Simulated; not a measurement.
# CsCl, revPBE0: a self-consistent calculation at fixed positions

Program: an electronic-structure code (development build), plane waves with its own PAW datasets. The cell is a known structure type with other elements put in, at an estimated volume. It was generated, and needn't be a real material.

## Input

Lengths are in Å, energies in eV and positions fractional. Keys for the starting density, mixing and convergence are left out.

```yaml
crystal:
  lattice:
    - [0.0, 3.331714, 3.331714]
    - [3.331714, 0.0, 3.331714]
    - [3.331714, 3.331714, 0.0]
  atoms:
    - { symbol: Cs, position: [0.0, 0.0, 0.0] }
    - { symbol: Cl, position: [0.5, 0.5, 0.5] }
kpoints:
  mp_grid: { grid: [3, 3, 3], shift: [0, 0, 0] }
magnetization:
  spin_polarized: false
scf:
  occupations: { method: gaussian, width: 0.2752 }
hamiltonian:
  pseudopotentials: { kind: paw }
  xc: revpbe0
basis:
  ecutwfc: 420
```

## Result

The hybrid ran on the mesh above. Its free energy and density were then corrected to a 5×5×5 mesh, by adding the change that a revPBE run showed between the two meshes.

- Free energy: -6766.1876 eV per cell, -3383.0938 eV per atom (its zero depends on the PAW datasets)
- Valence electrons: 16
- k-points at the start of the run: 4
- Spin: not polarised

Electrons near each atom are the smooth valence density's integral over a sphere (radii in Å: Cs 1.40, Cl 1.28). The spheres may overlap, only waves up to 11 Å⁻¹ are summed, and the values aren't ionic charges.

| Atom | Electrons |
|---|---|
| Cs 1 | 6.72 |
| Cl 2 | 6.28 |

Long-wave Fourier components of the smooth valence density, as its integral over the cell times exp(-iG·r), in electrons:

| h k l | d, Å | Re | Im |
|---|---|---|---|
| 0 0 1 | 3.847 | -0.29 | 0.00 |
| 0 1 0 | 3.847 | -0.29 | 0.00 |
| 1 0 0 | 3.847 | -0.29 | 0.00 |
| 1 1 1 | 3.847 | -0.29 | 0.00 |
| 0 1 1 | 3.332 | 7.81 | 0.00 |
| 1 0 1 | 3.332 | 7.81 | 0.00 |
| 1 1 0 | 3.332 | 7.81 | 0.00 |
| 1 2 1 | 2.356 | 3.72 | 0.00 |
| 2 1 1 | 2.356 | 3.72 | 0.00 |
| 0 1 -1 | 2.356 | 3.72 | 0.00 |
| 1 0 -1 | 2.356 | 3.72 | 0.00 |
| 1 1 2 | 2.356 | 3.72 | 0.00 |
| 1 -1 0 | 2.356 | 3.72 | 0.00 |
| 0 1 2 | 2.009 | -0.72 | 0.00 |

This state isn't known to be the ground state.
